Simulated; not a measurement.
# Hf6Al2Ag, LDA: a self-consistent calculation at fixed positions

Program: an electronic-structure code (development build), plane waves with its own PAW datasets. The cell is a known structure type with other elements put in, at an estimated volume. It was generated, and needn't be a real material.

## Input

Lengths are in Å, energies in eV and positions fractional. Keys for the starting density, mixing and convergence are left out.

```yaml
crystal:
  lattice:
    - [8.262036, 0.0, 0.0]
    - [-4.131018, 7.155136, 0.0]
    - [0.0, 0.0, 3.505109]
  atoms:
    - { symbol: Hf, position: [0.2531, 0.0, 0.5] }
    - { symbol: Hf, position: [0.7469, 0.7469, 0.5] }
    - { symbol: Hf, position: [0.0, 0.2531, 0.5] }
    - { symbol: Al, position: [0.3333, 0.6667, 0.5] }
    - { symbol: Al, position: [0.6667, 0.3333, 0.5] }
    - { symbol: Ag, position: [0.0, 0.0, 0.0] }
    - { symbol: Hf, position: [0.6035, 0.0, 0.0] }
    - { symbol: Hf, position: [0.3965, 0.3965, 0.0] }
    - { symbol: Hf, position: [0.0, 0.6035, 0.0] }
kpoints:
  mp_grid: { grid: [3, 3, 5], shift: [0.0, 0.0, 0.0] }
magnetization:
  spin_polarized: false
scf:
  occupations: { method: fermi_dirac }
  lower_state_search: "off"
hamiltonian:
  pseudopotentials: { kind: paw }
  xc: lda
basis:
  ecutwfc: 420
```

## Result

- Free energy: -101344.4077 eV per cell, -11260.4897 eV per atom (its zero depends on the PAW datasets)
- Energy extrapolated to zero smearing: -101344.2465 eV per cell
- Valence electrons: 181
- k-points at the start of the run: 12
- Spin: not polarised

Electrons near each atom are the smooth valence density's integral over a sphere (radii in Å: Hf 1.40, Al 1.40, Ag 1.40). The spheres may overlap, only waves up to 11 Å⁻¹ are summed, and the values aren't ionic charges.

| Atom | Electrons |
|---|---|
| Hf 1 | 23.85 |
| Hf 2 | 23.85 |
| Hf 3 | 23.85 |
| Al 4 | 2.01 |
| Al 5 | 2.01 |
| Ag 6 | 18.50 |
| Hf 7 | 23.77 |
| Hf 8 | 23.77 |
| Hf 9 | 23.77 |

Long-wave Fourier components of the smooth valence density, as its integral over the cell times exp(-iG·r), in electrons:

| h k l | d, Å | Re | Im |
|---|---|---|---|
| 1 0 0 | 7.155 | 24.1 | 0.00 |
| 0 1 0 | 7.155 | 24.1 | 0.00 |
| 1 -1 0 | 7.155 | 24.1 | 0.00 |
| 1 1 0 | 4.131 | -31.0 | 2.82 |
| 1 -2 0 | 4.131 | -31.0 | 2.82 |
| 2 -1 0 | 4.131 | -31.0 | -2.82 |
| 2 0 0 | 3.578 | 23.4 | 0.00 |
| 0 2 0 | 3.578 | 23.4 | 0.00 |
| 2 -2 0 | 3.578 | 23.4 | 0.00 |
| 0 0 1 | 3.505 | 12.0 | 0.00 |
| 1 0 1 | 3.148 | -14.1 | 0.00 |
| 1 0 -1 | 3.148 | -14.1 | 0.00 |
| 0 1 1 | 3.148 | -14.1 | 0.00 |
| 0 1 -1 | 3.148 | -14.1 | 0.00 |

This state isn't known to be the ground state.
